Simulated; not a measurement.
# Cu2Ru2S6Y2, a composed functional: a self-consistent calculation at fixed positions

Program: an electronic-structure code (development build), plane waves with its own PAW datasets. The cell is a known structure type with other elements put in, then strained and with its atoms displaced. It was generated, and needn't be a real material.

## Input

Lengths are in Å, energies in eV and positions fractional. Keys for the starting density, mixing and convergence are left out.

```yaml
crystal:
  lattice:
    - [3.881518, -0.00294, 0.009346]
    - [1.945672, -6.463163, 0.003387]
    - [-0.023969, -0.001974, -9.900036]
  atoms:
    - { symbol: Cu, position: [0.474115, 0.063797, 0.754399] }
    - { symbol: Cu, position: [0.52655, 0.925855, 0.248675] }
    - { symbol: Ru, position: [0.751927, 0.515117, 0.745384] }
    - { symbol: Ru, position: [0.230309, 0.505262, 0.253018] }
    - { symbol: S, position: [0.354695, 0.267723, 0.94162] }
    - { symbol: S, position: [0.633257, 0.732605, 0.441188] }
    - { symbol: S, position: [0.625213, 0.734126, 0.054634] }
    - { symbol: S, position: [0.354447, 0.273953, 0.560422] }
    - { symbol: "Y", position: [0.004018, 0.99661, 0.999432] }
    - { symbol: "Y", position: [0.980284, 0.007861, 0.500349] }
    - { symbol: S, position: [0.066384, 0.858269, 0.756705] }
    - { symbol: S, position: [0.937094, 0.131701, 0.257649] }
kpoints:
  mp_grid: { grid: [5, 3, 2], shift: [0.5, 0.0, 0.0] }
magnetization:
  spin_polarized: false
scf:
  occupations: { method: fermi_dirac }
  lower_state_search: "off"
hamiltonian:
  pseudopotentials: { kind: paw }
  xc: { exchange: { pbe: 0.49, b88: 0.51 }, correlation: pbe }
basis:
  ecutwfc: 420
```

## Result

- Free energy: -38169.7593 eV per cell, -3180.8133 eV per atom (its zero depends on the PAW datasets)
- Energy extrapolated to zero smearing: -38169.4231 eV per cell
- Valence electrons: 128
- k-points at the start of the run: 16
- Spin: not polarised

Electrons near each atom are the smooth valence density's integral over a sphere (radii in Å: Cu 1.40, Ru 1.40, S 1.32, Y 1.40). The spheres may overlap, only waves up to 11 Å⁻¹ are summed, and the values aren't ionic charges.

| Atom | Electrons |
|---|---|
| Cu 1 | 18.77 |
| Cu 2 | 18.81 |
| Ru 3 | 14.39 |
| Ru 4 | 14.38 |
| S 5 | 5.32 |
| S 6 | 5.31 |
| S 7 | 5.34 |
| S 8 | 5.30 |
| Y 9 | 9.07 |
| Y 10 | 9.05 |
| S 11 | 5.44 |
| S 12 | 5.44 |

Long-wave Fourier components of the smooth valence density, as its integral over the cell times exp(-iG·r), in electrons:

| h k l | d, Å | Re | Im |
|---|---|---|---|
| 0 0 1 | 9.900 | 0.00 | 0.22 |
| 0 1 0 | 6.462 | 26.2 | 2.83 |
| 0 1 1 | 5.412 | 14.7 | 0.98 |
| 0 1 -1 | 5.410 | -11.9 | 0.52 |
| 0 0 2 | 4.950 | -39.5 | 1.34 |
| 0 1 2 | 3.930 | 1.90 | -1.26 |
| 0 1 -2 | 3.929 | 1.19 | -3.98 |
| 1 1 0 | 3.719 | -22.9 | -0.68 |
| 1 0 0 | 3.716 | -19.3 | 0.24 |
| 1 1 -1 | 3.487 | -7.52 | 0.30 |
| 1 0 -1 | 3.484 | 9.63 | -0.19 |
| 1 1 1 | 3.476 | 6.48 | -1.03 |
| 1 0 1 | 3.474 | -11.0 | -2.41 |
| 0 0 3 | 3.300 | 0.27 | 0.34 |

This state isn't known to be the ground state.
